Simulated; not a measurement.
# Ag5S4PCl2, r2SCAN: a self-consistent calculation at fixed positions

Program: an electronic-structure code (development build), plane waves with its own PAW datasets. The cell is strained, with displaced atoms. It was generated, and needn't be a real material.

## Input

Lengths are in Å, energies in eV and positions fractional. Keys for the starting density, mixing and convergence are left out.

```yaml
crystal:
  lattice:
    - [-7.49057, -0.032889, 0.032639]
    - [-0.027638, -0.016917, 6.298088]
    - [0.01087, 5.499025, 3.134047]
  atoms:
    - { symbol: Ag, position: [0.49184, 0.39645, 0.993431] }
    - { symbol: Ag, position: [0.769037, 0.682675, 0.365669] }
    - { symbol: Ag, position: [0.212698, 0.050863, 0.639128] }
    - { symbol: Ag, position: [0.223882, 0.650245, 0.410301] }
    - { symbol: Ag, position: [0.784441, 0.068629, 0.618285] }
    - { symbol: S, position: [0.001101, 0.439757, 0.653741] }
    - { symbol: S, position: [0.997762, 0.080191, 0.319103] }
    - { symbol: P, position: [0.008875, 0.460412, 0.011826] }
    - { symbol: S, position: [0.247534, 0.665212, 0.98144] }
    - { symbol: S, position: [0.796188, 0.619406, 0.025579] }
    - { symbol: Cl, position: [0.490475, 0.920843, 0.354188] }
    - { symbol: Cl, position: [0.528918, 0.270102, 0.663688] }
kpoints:
  mp_grid: { grid: [3, 4, 3], shift: [0.0, 0.0, 0.5] }
magnetization:
  spin_polarized: false
scf:
  occupations: { method: fermi_dirac, width: 0.0628 }
  lower_state_search: "off"
hamiltonian:
  pseudopotentials: { kind: paw }
  xc: r2scan
basis:
  ecutwfc: 500
```

## Result

- Free energy: -44572.6544 eV per cell, -3714.3879 eV per atom (its zero depends on the PAW datasets)
- Energy extrapolated to zero smearing: -44572.6544 eV per cell
- Valence electrons: 138
- k-points at the start of the run: 19
- Spin: not polarised

Electrons near each atom are the smooth valence density's integral over a sphere (radii in Å: Ag 1.40, S 1.32, P 1.39, Cl 1.28). The spheres may overlap, only waves up to 11 Å⁻¹ are summed, and the values aren't ionic charges.

| Atom | Electrons |
|---|---|
| Ag 1 | 17.95 |
| Ag 2 | 18.09 |
| Ag 3 | 18.04 |
| Ag 4 | 18.14 |
| Ag 5 | 18.04 |
| S 6 | 5.47 |
| S 7 | 5.37 |
| P 8 | 5.17 |
| S 9 | 5.48 |
| S 10 | 5.70 |
| Cl 11 | 6.24 |
| Cl 12 | 6.27 |

Long-wave Fourier components of the smooth valence density, as its integral over the cell times exp(-iG·r), in electrons:

| h k l | d, Å | Re | Im |
|---|---|---|---|
| 1 0 0 | 7.490 | -0.98 | -0.38 |
| 0 0 1 | 5.507 | -29.7 | 2.89 |
| 0 1 0 | 5.480 | -4.02 | 5.74 |
| 0 1 1 | 5.455 | 1.29 | 7.06 |
| 1 0 -1 | 4.456 | -22.7 | -0.87 |
| 1 1 0 | 4.448 | 10.1 | 11.6 |
| 1 0 1 | 4.418 | -13.0 | 0.42 |
| 1 1 1 | 4.416 | 4.07 | 15.5 |
| 1 -1 -1 | 4.403 | 8.24 | -11.8 |
| 1 -1 0 | 4.398 | 7.35 | -8.03 |
| 2 0 0 | 3.745 | -27.6 | 0.37 |
| 0 1 -1 | 3.179 | -49.8 | -30.5 |
| 0 1 2 | 3.164 | -55.9 | -26.9 |
| 0 2 1 | 3.149 | -4.90 | 52.9 |

This state isn't known to be the ground state.
